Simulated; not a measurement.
# Ce2Sn6, PBE: a self-consistent calculation at fixed positions

Program: an electronic-structure code (development build), plane waves with its own PAW datasets. The cell is strained, with displaced atoms. It was generated, and needn't be a real material.

## Input

Lengths are in Å, energies in eV and positions fractional. Keys for the starting density, mixing and convergence are left out.

```yaml
crystal:
  lattice:
    - [10.162584, -0.378261, -0.04817]
    - [-0.189131, 4.635258, 0.003244]
    - [-0.024085, 0.003244, 4.665505]
  atoms:
    - { symbol: Ce, position: [0.01871, 0.007158, 0.001938] }
    - { symbol: Ce, position: [0.50434, 0.976709, 0.934718] }
    - { symbol: Sn, position: [0.997472, 0.491833, 0.553384] }
    - { symbol: Sn, position: [0.523106, 0.434332, 0.449869] }
    - { symbol: Sn, position: [0.241965, 0.016655, 0.500253] }
    - { symbol: Sn, position: [0.75129, 0.043409, 0.541383] }
    - { symbol: Sn, position: [0.278106, 0.508728, 0.046842] }
    - { symbol: Sn, position: [0.738141, 0.589203, 0.985796] }
kpoints:
  mp_grid: { grid: [2, 4, 4], shift: [0.0, 0.0, 0.5] }
magnetization:
  spin_polarized: false
scf:
  occupations: { method: fermi_dirac }
  lower_state_search: "off"
hamiltonian:
  pseudopotentials: { kind: paw }
  xc: pbe
basis:
  ecutwfc: 420
```

## Result

- Free energy: -49299.5558 eV per cell, -6162.4445 eV per atom (its zero depends on the PAW datasets)
- Energy extrapolated to zero smearing: -49299.3538 eV per cell
- Valence electrons: 108
- k-points at the start of the run: 16
- Spin: not polarised

Electrons near each atom are the smooth valence density's integral over a sphere (radii in Å: Ce 1.40, Sn 1.40). The spheres may overlap, only waves up to 11 Å⁻¹ are summed, and the values aren't ionic charges.

| Atom | Electrons |
|---|---|
| Ce 1 | 9.35 |
| Ce 2 | 9.41 |
| Sn 3 | 12.24 |
| Sn 4 | 12.28 |
| Sn 5 | 12.22 |
| Sn 6 | 12.25 |
| Sn 7 | 12.22 |
| Sn 8 | 12.25 |

Long-wave Fourier components of the smooth valence density, as its integral over the cell times exp(-iG·r), in electrons:

| h k l | d, Å | Re | Im |
|---|---|---|---|
| 1 0 0 | 10.138 | -2.47 | 1.31 |
| 2 0 0 | 5.069 | -5.72 | -4.00 |
| 0 0 1 | 4.665 | -5.85 | 3.90 |
| 0 1 0 | 4.625 | -4.18 | -1.78 |
| 1 -1 0 | 4.337 | 4.86 | -2.71 |
| 1 0 -1 | 4.254 | 3.59 | -5.48 |
| 1 0 1 | 4.222 | -8.79 | 2.72 |
| 1 1 0 | 4.089 | -0.57 | 0.57 |
| 2 -1 0 | 3.557 | -7.08 | 2.93 |
| 2 0 -1 | 3.450 | -5.85 | 1.20 |
| 2 0 1 | 3.416 | -5.46 | 4.83 |
| 3 0 0 | 3.379 | 5.46 | 1.64 |
| 2 1 0 | 3.291 | -8.48 | -7.27 |
| 0 1 1 | 3.286 | -7.83 | 18.3 |

This state isn't known to be the ground state.
